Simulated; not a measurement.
# OsMgBa2O6, r2SCAN: a self-consistent calculation at fixed positions

Program: an electronic-structure code (development build), plane waves with its own PAW datasets. The cell is a known structure type with other elements put in, at an estimated volume. It was generated, and needn't be a real material.

## Input

Lengths are in Å, energies in eV and positions fractional. Keys for the starting density, mixing and convergence are left out.

```yaml
crystal:
  lattice:
    - [0.0, 3.99012205, 3.99012205]
    - [3.99012205, 0.0, 3.99012205]
    - [3.99012205, 3.99012205, 0.0]
  atoms:
    - { symbol: Os, position: [0.0, 0.0, 0.0], spin: 2.0 }
    - { symbol: Mg, position: [0.5, 0.5, 0.5] }
    - { symbol: Ba, position: [0.25, 0.25, 0.25] }
    - { symbol: Ba, position: [0.75, 0.75, 0.75] }
    - { symbol: O, position: [0.763149845, 0.236850155, 0.236850155] }
    - { symbol: O, position: [0.236850155, 0.763149845, 0.763149845] }
    - { symbol: O, position: [0.236850155, 0.763149845, 0.236850155] }
    - { symbol: O, position: [0.763149845, 0.236850155, 0.763149845] }
    - { symbol: O, position: [0.236850155, 0.236850155, 0.763149845] }
    - { symbol: O, position: [0.763149845, 0.763149845, 0.236850155] }
kpoints:
  mp_grid: { grid: [4, 4, 4], shift: [0.0, 0.0, 0.0] }
magnetization:
  spin_polarized: true
scf:
  occupations: { method: fermi_dirac }
hamiltonian:
  pseudopotentials: { kind: paw }
  xc: r2scan
basis:
  ecutwfc: 500
```

## Result

- Free energy: -28673.3403 eV per cell, -2867.3340 eV per atom (its zero depends on the PAW datasets)
- Energy extrapolated to zero smearing: -28673.2796 eV per cell
- Valence electrons: 82
- k-points at the start of the run: 8
- Spin: collinear
- Total spin moment of the cell: about 2.0 μB

Electrons near each atom are the smooth valence density's integral over a sphere (radii in Å: Os 1.40, Mg 1.40, Ba 1.40, O 0.95). The spheres may overlap, only waves up to 11 Å⁻¹ are summed, and the values aren't ionic charges. The spin moments are the program's own, from other spheres that don't overlap.

| Atom | Electrons | Spin moment, μB |
|---|---|---|
| Os 1 | 16.13 | 0.85 |
| Mg 2 | 9.54 | 0.00 |
| Ba 3 | 7.43 | 0.01 |
| Ba 4 | 7.43 | 0.01 |
| O 5 | 5.80 | 0.08 |
| O 6 | 5.80 | 0.08 |
| O 7 | 5.80 | 0.08 |
| O 8 | 5.80 | 0.08 |
| O 9 | 5.80 | 0.08 |
| O 10 | 5.80 | 0.08 |

Long-wave Fourier components of the smooth valence density, as its integral over the cell times exp(-iG·r), in electrons:

| h k l | d, Å | Re | Im |
|---|---|---|---|
| 1 1 1 | 4.607 | 6.39 | 0.00 |
| 0 0 1 | 4.607 | 6.39 | 0.00 |
| 0 1 0 | 4.607 | 6.39 | 0.00 |
| 1 0 0 | 4.607 | 6.39 | 0.00 |
| 0 1 1 | 3.990 | 19.0 | 0.00 |
| 1 0 1 | 3.990 | 19.0 | 0.00 |
| 1 1 0 | 3.990 | 19.0 | 0.00 |
| 1 2 1 | 2.821 | 12.7 | 0.00 |
| 2 1 1 | 2.821 | 12.7 | 0.00 |
| 0 1 -1 | 2.821 | 12.7 | 0.00 |
| 1 0 -1 | 2.821 | 12.7 | 0.00 |
| 1 1 2 | 2.821 | 12.7 | 0.00 |
| 1 -1 0 | 2.821 | 12.7 | 0.00 |
| 1 2 2 | 2.406 | -0.18 | 0.00 |

This state isn't known to be the ground state.
